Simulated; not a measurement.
# Rb2B2H8, r2SCAN: a self-consistent calculation at fixed positions

Program: an electronic-structure code (development build), plane waves with its own PAW datasets. The cell is strained, with displaced atoms. It was generated, and needn't be a real material.

## Input

Lengths are in Å, energies in eV and positions fractional. Keys for the starting density, mixing and convergence are left out.

```yaml
crystal:
  lattice:
    - [-0.000768, 5.06341, 0.052304]
    - [5.015412, -0.000768, 0.023864]
    - [2.488691, 2.490486, -3.878019]
  atoms:
    - { symbol: Rb, position: [0.228419, 0.234754, 0.528414] }
    - { symbol: Rb, position: [0.767066, 0.76769, 0.467604] }
    - { symbol: B, position: [0.500137, 0.997697, 0.006709] }
    - { symbol: B, position: [0.00032, 0.505978, 0.990885] }
    - { symbol: H, position: [0.461615, 0.191253, 0.838442] }
    - { symbol: H, position: [0.795423, 0.300986, 0.154879] }
    - { symbol: H, position: [0.704916, 0.960295, 0.848125] }
    - { symbol: H, position: [0.041787, 0.543116, 0.160873] }
    - { symbol: H, position: [0.529216, 0.045688, 0.164941] }
    - { symbol: H, position: [0.206588, 0.458044, 0.84267] }
    - { symbol: H, position: [0.296766, 0.796434, 0.157863] }
    - { symbol: H, position: [0.948849, 0.701406, 0.840318] }
kpoints:
  mp_grid: { grid: [4, 4, 5], shift: [0.5, 0.5, 0.5] }
magnetization:
  spin_polarized: false
scf:
  occupations: { method: fermi_dirac, width: 0.0455 }
  lower_state_search: "off"
hamiltonian:
  pseudopotentials: { kind: paw }
  xc: r2scan
basis:
  ecutwfc: 500
```

## Result

- Free energy: -6997.1213 eV per cell, -583.0934 eV per atom (its zero depends on the PAW datasets)
- Energy extrapolated to zero smearing: -6997.1213 eV per cell
- Valence electrons: 32
- k-points at the start of the run: 40
- Spin: not polarised

Electrons near each atom are the smooth valence density's integral over a sphere (radii in Å: Rb 1.40, B 1.15, H 0.66). The spheres may overlap, only waves up to 11 Å⁻¹ are summed, and the values aren't ionic charges.

| Atom | Electrons |
|---|---|
| Rb 1 | 7.57 |
| Rb 2 | 7.57 |
| B 3 | 4.43 |
| B 4 | 4.33 |
| H 5 | 0.94 |
| H 6 | 0.90 |
| H 7 | 0.93 |
| H 8 | 0.91 |
| H 9 | 0.96 |
| H 10 | 0.92 |
| H 11 | 0.91 |
| H 12 | 0.95 |

Long-wave Fourier components of the smooth valence density, as its integral over the cell times exp(-iG·r), in electrons:

| h k l | d, Å | Re | Im |
|---|---|---|---|
| 1 0 0 | 4.292 | 1.37 | 0.01 |
| 0 1 0 | 4.242 | 1.24 | 0.11 |
| 1 0 1 | 4.212 | 0.70 | 0.29 |
| 0 1 1 | 4.205 | 1.04 | -0.05 |
| 0 0 1 | 3.915 | -2.98 | -0.13 |
| 1 -1 0 | 3.564 | 2.92 | 0.07 |
| 1 1 1 | 3.562 | 2.95 | 0.23 |
| 1 1 0 | 2.663 | -10.9 | 2.17 |
| 1 -1 -1 | 2.646 | -10.8 | -2.27 |
| 1 -1 1 | 2.625 | -10.8 | 1.89 |
| 1 1 2 | 2.607 | -10.6 | -2.42 |
| 2 0 1 | 2.531 | 8.94 | 0.28 |
| 0 2 1 | 2.508 | 8.98 | -0.07 |
| 1 0 -1 | 2.340 | -1.66 | -0.08 |

This state isn't known to be the ground state.
